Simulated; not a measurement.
# Fe3Ga, PBE: a self-consistent calculation at fixed positions

Program: an electronic-structure code (development build), plane waves with its own PAW datasets. The cell matches entry 1525230 of the Crystallography Open Database, at 0.990 times its volume per atom.

## Input

Lengths are in Å, energies in eV and positions fractional. Keys for the starting density, mixing and convergence are left out.

```yaml
crystal:
  lattice:
    - [3.688587, 0.0, 0.0]
    - [0.0, 3.688587, 0.0]
    - [0.0, 0.0, 3.688587]
  atoms:
    - { symbol: Fe, position: [0.0, 0.5, 0.5] }
    - { symbol: Fe, position: [0.5, 0.0, 0.5] }
    - { symbol: Fe, position: [0.5, 0.5, 0.0] }
    - { symbol: Ga, position: [0.0, 0.0, 0.0] }
kpoints:
  mp_grid: { grid: [5, 5, 5], shift: [0.0, 0.0, 0.0] }
magnetization:
  spin_polarized: false
scf:
  occupations: { method: fermi_dirac }
  lower_state_search: "off"
hamiltonian:
  pseudopotentials: { kind: paw }
  xc: pbe
basis:
  ecutwfc: 420
```

## Result

- Free energy: -17223.3960 eV per cell, -4305.8490 eV per atom (its zero depends on the PAW datasets)
- Energy extrapolated to zero smearing: -17223.2086 eV per cell
- Valence electrons: 61
- k-points at the start of the run: 10
- Spin: not polarised

Electrons near each atom are the smooth valence density's integral over a sphere (radii in Å: Fe 1.40, Ga 1.40). The spheres may overlap, only waves up to 11 Å⁻¹ are summed, and the values aren't ionic charges.

| Atom | Electrons |
|---|---|
| Fe 1 | 15.81 |
| Fe 2 | 15.81 |
| Fe 3 | 15.81 |
| Ga 4 | 12.43 |

Long-wave Fourier components of the smooth valence density, as its integral over the cell times exp(-iG·r), in electrons:

| h k l | d, Å | Re | Im |
|---|---|---|---|
| 0 0 1 | 3.689 | -2.65 | 0.00 |
| 0 1 0 | 3.689 | -2.65 | 0.00 |
| 1 0 0 | 3.689 | -2.65 | 0.00 |
| 0 1 1 | 2.608 | -2.09 | 0.00 |
| 0 1 -1 | 2.608 | -2.09 | 0.00 |
| 1 0 1 | 2.608 | -2.09 | 0.00 |
| 1 0 -1 | 2.608 | -2.09 | 0.00 |
| 1 1 0 | 2.608 | -2.09 | 0.00 |
| 1 -1 0 | 2.608 | -2.09 | 0.00 |
| 1 1 1 | 2.130 | 33.8 | 0.00 |
| 1 1 -1 | 2.130 | 33.8 | 0.00 |
| 1 -1 1 | 2.130 | 33.8 | 0.00 |
| 1 -1 -1 | 2.130 | 33.8 | 0.00 |
| 0 0 2 | 1.844 | 29.5 | 0.00 |

This state isn't known to be the ground state.
